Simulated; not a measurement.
# Lu2N4, PBE: a self-consistent calculation at fixed positions

Program: an electronic-structure code (development build), plane waves with its own PAW datasets. The cell is a known structure type with other elements put in, then strained and with its atoms displaced. It was generated, and needn't be a real material.

## Input

Lengths are in Å, energies in eV and positions fractional. Keys for the starting density, mixing and convergence are left out.

```yaml
crystal:
  lattice:
    - [-2.087992, 3.267104, 3.572689]
    - [4.277055, 0.087344, -0.025298]
    - [2.230458, 3.29064, -3.509086]
  atoms:
    - { symbol: Lu, position: [0.307613, 0.036055, 0.231033] }
    - { symbol: Lu, position: [0.693676, 0.931995, 0.809564] }
    - { symbol: "N", position: [0.292048, 0.339987, 0.603605] }
    - { symbol: "N", position: [0.908555, 0.33186, 0.229059] }
    - { symbol: "N", position: [0.72774, 0.663926, 0.401492] }
    - { symbol: "N", position: [0.108521, 0.712336, 0.759021] }
kpoints:
  mp_grid: { grid: [4, 5, 4], shift: [0.0, 0.0, 0.0] }
magnetization:
  spin_polarized: false
scf:
  occupations: { method: fermi_dirac }
  lower_state_search: "off"
hamiltonian:
  pseudopotentials: { kind: paw }
  xc: pbe
basis:
  ecutwfc: 420
```

## Result

- Free energy: -30992.2642 eV per cell, -5165.3774 eV per atom (its zero depends on the PAW datasets)
- Energy extrapolated to zero smearing: -30992.1845 eV per cell
- Valence electrons: 70
- k-points at the start of the run: 42
- Spin: not polarised

Electrons near each atom are the smooth valence density's integral over a sphere (radii in Å: Lu 1.40, N 1.02). The spheres may overlap, only waves up to 11 Å⁻¹ are summed, and the values aren't ionic charges.

| Atom | Electrons |
|---|---|
| Lu 1 | 22.57 |
| Lu 2 | 22.55 |
| N 3 | 4.30 |
| N 4 | 4.29 |
| N 5 | 4.30 |
| N 6 | 4.30 |

Long-wave Fourier components of the smooth valence density, as its integral over the cell times exp(-iG·r), in electrons:

| h k l | d, Å | Re | Im |
|---|---|---|---|
| 1 0 0 | 4.848 | -9.40 | -0.21 |
| 0 0 1 | 4.756 | 3.95 | -1.17 |
| 1 -1 -1 | 3.676 | 27.4 | 0.75 |
| 0 1 1 | 3.651 | -3.29 | 0.62 |
| 0 1 0 | 3.636 | 28.6 | 4.03 |
| 1 0 -1 | 3.528 | 23.4 | 4.30 |
| 1 -1 0 | 3.512 | -0.45 | -0.78 |
| 1 0 1 | 3.276 | -25.3 | 4.19 |
| 1 1 0 | 2.537 | -22.1 | -1.78 |
| 1 -1 -2 | 2.537 | 18.9 | 2.33 |
| 2 -1 -1 | 2.515 | -22.2 | -0.01 |
| 1 1 1 | 2.491 | -31.6 | 1.57 |
| 0 1 2 | 2.478 | -33.7 | 4.76 |
| 0 1 -1 | 2.464 | 20.2 | 2.88 |

This state isn't known to be the ground state.
